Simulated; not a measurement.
# CaCN2, BLYP: a self-consistent calculation at fixed positions

Program: an electronic-structure code (development build), plane waves with its own PAW datasets. The cell is strained, with displaced atoms. It was generated, and needn't be a real material.

## Input

Lengths are in Å, energies in eV and positions fractional. Keys for the starting density, mixing and convergence are left out.

```yaml
crystal:
  lattice:
    - [0.036096, -1.981412, 3.175951]
    - [1.292273, -1.549947, -3.188022]
    - [4.183683, 1.52187, 3.232006]
  atoms:
    - { symbol: Ca, position: [0.004427, 0.007083, 0.998094] }
    - { symbol: C, position: [0.514276, 0.518827, 0.493598] }
    - { symbol: "N", position: [0.590206, 0.430382, 0.255545] }
    - { symbol: "N", position: [0.404654, 0.582919, 0.755682] }
kpoints:
  mp_grid: { grid: [6, 6, 4], shift: [0.5, 0.5, 0.5] }
magnetization:
  spin_polarized: false
scf:
  occupations: { method: fermi_dirac, width: 0.0168 }
  lower_state_search: "off"
hamiltonian:
  pseudopotentials: { kind: paw }
  xc: blyp
basis:
  ecutwfc: 420
```

## Result

- Free energy: -2849.0191 eV per cell, -712.2548 eV per atom (its zero depends on the PAW datasets)
- Energy extrapolated to zero smearing: -2849.0191 eV per cell
- Valence electrons: 24
- k-points at the start of the run: 72
- Spin: not polarised

Electrons near each atom are the smooth valence density's integral over a sphere (radii in Å: Ca 1.40, C 1.06, N 1.02). The spheres may overlap, only waves up to 11 Å⁻¹ are summed, and the values aren't ionic charges.

| Atom | Electrons |
|---|---|
| Ca 1 | 8.46 |
| C 2 | 5.07 |
| N 3 | 5.41 |
| N 4 | 5.17 |

Long-wave Fourier components of the smooth valence density, as the integral over the cell of the density times exp(-iG·r), in electrons:

| h k l | d, Å | Re | Im |
|---|---|---|---|
| 0 0 1 | 5.018 | 4.65 | 0.03 |
| 0 1 0 | 3.202 | -2.88 | 0.27 |
| 1 -1 1 | 3.188 | -2.78 | -0.14 |
| 1 0 0 | 3.164 | -2.46 | -0.05 |
| 1 0 1 | 3.004 | 11.6 | -0.25 |
| 0 1 -1 | 3.002 | 10.9 | -0.68 |
| 1 -1 0 | 2.965 | 11.0 | 0.33 |
| 0 0 2 | 2.509 | 0.56 | 0.71 |
| 1 -1 2 | 2.481 | 3.55 | 0.44 |
| 0 1 1 | 2.473 | 3.70 | -0.03 |
| 1 0 -1 | 2.437 | 3.12 | -0.58 |
| 1 0 2 | 2.230 | 7.04 | -0.30 |
| 0 1 -2 | 2.215 | 7.27 | 0.17 |
| 1 -1 -1 | 2.190 | 7.04 | 0.50 |

This state isn't known to be the ground state.
